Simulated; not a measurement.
# Se6Sn8Cl2, r2SCAN: a self-consistent calculation at fixed positions

Program: an electronic-structure code (development build), plane waves with its own PAW datasets. The cell is a known structure type with other elements put in, at an estimated volume. It was generated, and needn't be a real material.

## Input

Lengths are in Å, energies in eV and positions fractional. Keys for the starting density, mixing and convergence are left out.

```yaml
crystal:
  lattice:
    - [-4.146734, 4.146734, 5.749416]
    - [4.146734, -4.146734, 5.749416]
    - [4.146734, 4.146734, -5.749416]
  atoms:
    - { symbol: Se, position: [0.25, 0.25, 0.0] }
    - { symbol: Se, position: [0.75, 0.75, 0.0] }
    - { symbol: Se, position: [0.66103, 0.83897, 0.5] }
    - { symbol: Se, position: [0.83897, 0.33897, 0.17794] }
    - { symbol: Se, position: [0.33897, 0.16103, 0.5] }
    - { symbol: Se, position: [0.16103, 0.66103, 0.82206] }
    - { symbol: Sn, position: [0.34241, 0.55607, 0.5] }
    - { symbol: Sn, position: [0.55607, 0.05607, 0.21366] }
    - { symbol: Sn, position: [0.05607, 0.84241, 0.5] }
    - { symbol: Sn, position: [0.84241, 0.34241, 0.78634] }
    - { symbol: Sn, position: [0.15759, 0.65759, 0.21366] }
    - { symbol: Sn, position: [0.94393, 0.15759, 0.5] }
    - { symbol: Sn, position: [0.44393, 0.94393, 0.78634] }
    - { symbol: Sn, position: [0.65759, 0.44393, 0.5] }
    - { symbol: Cl, position: [0.0, 0.0, 0.0] }
    - { symbol: Cl, position: [0.5, 0.5, 0.0] }
kpoints:
  mp_grid: { grid: [3, 3, 3], shift: [0.0, 0.0, 0.0] }
magnetization:
  spin_polarized: false
scf:
  occupations: { method: fermi_dirac, width: 0.0244 }
  lower_state_search: "off"
hamiltonian:
  pseudopotentials: { kind: paw }
  xc: r2scan
basis:
  ecutwfc: 500
```

## Result

- Free energy: -83337.8368 eV per cell, -5208.6148 eV per atom (its zero depends on the PAW datasets)
- Energy extrapolated to zero smearing: -83337.8155 eV per cell
- Valence electrons: 222
- k-points at the start of the run: 6
- Spin: not polarised

Electrons near each atom are the smooth valence density's integral over a sphere (radii in Å: Se 1.40, Sn 1.40, Cl 1.28). The spheres may overlap, only waves up to 11 Å⁻¹ are summed, and the values aren't ionic charges.

| Atom | Electrons |
|---|---|
| Se 1 | 14.78 |
| Se 2 | 14.78 |
| Se 3 | 14.72 |
| Se 4 | 14.72 |
| Se 5 | 14.72 |
| Se 6 | 14.72 |
| Sn 7 | 12.29 |
| Sn 8 | 12.29 |
| Sn 9 | 12.29 |
| Sn 10 | 12.29 |
| Sn 11 | 12.29 |
| Sn 12 | 12.29 |
| Sn 13 | 12.29 |
| Sn 14 | 12.29 |
| Cl 15 | 6.07 |
| Cl 16 | 6.07 |

Long-wave Fourier components of the smooth valence density, as its integral over the cell times exp(-iG·r), in electrons:

| h k l | d, Å | Re | Im |
|---|---|---|---|
| 0 0 1 | 5.864 | -12.2 | 0.00 |
| 1 -1 0 | 5.864 | -12.2 | 0.00 |
| 1 1 -1 | 5.749 | -34.7 | 0.00 |
| 1 -1 1 | 4.147 | -5.34 | 0.00 |
| 1 -1 -1 | 4.147 | -5.34 | 0.00 |
| 0 2 -1 | 4.106 | -5.04 | 0.00 |
| 1 1 0 | 4.106 | -5.04 | 0.00 |
| 1 1 -2 | 4.106 | -5.04 | 0.00 |
| 2 0 -1 | 4.106 | -5.04 | 0.00 |
| 0 1 1 | 3.530 | -18.9 | 0.00 |
| 0 1 -2 | 3.530 | 18.9 | 0.00 |
| 1 0 1 | 3.530 | 18.9 | 0.00 |
| 1 0 -2 | 3.530 | -18.9 | 0.00 |
| 1 -2 0 | 3.530 | 18.9 | 0.00 |

This state isn't known to be the ground state.
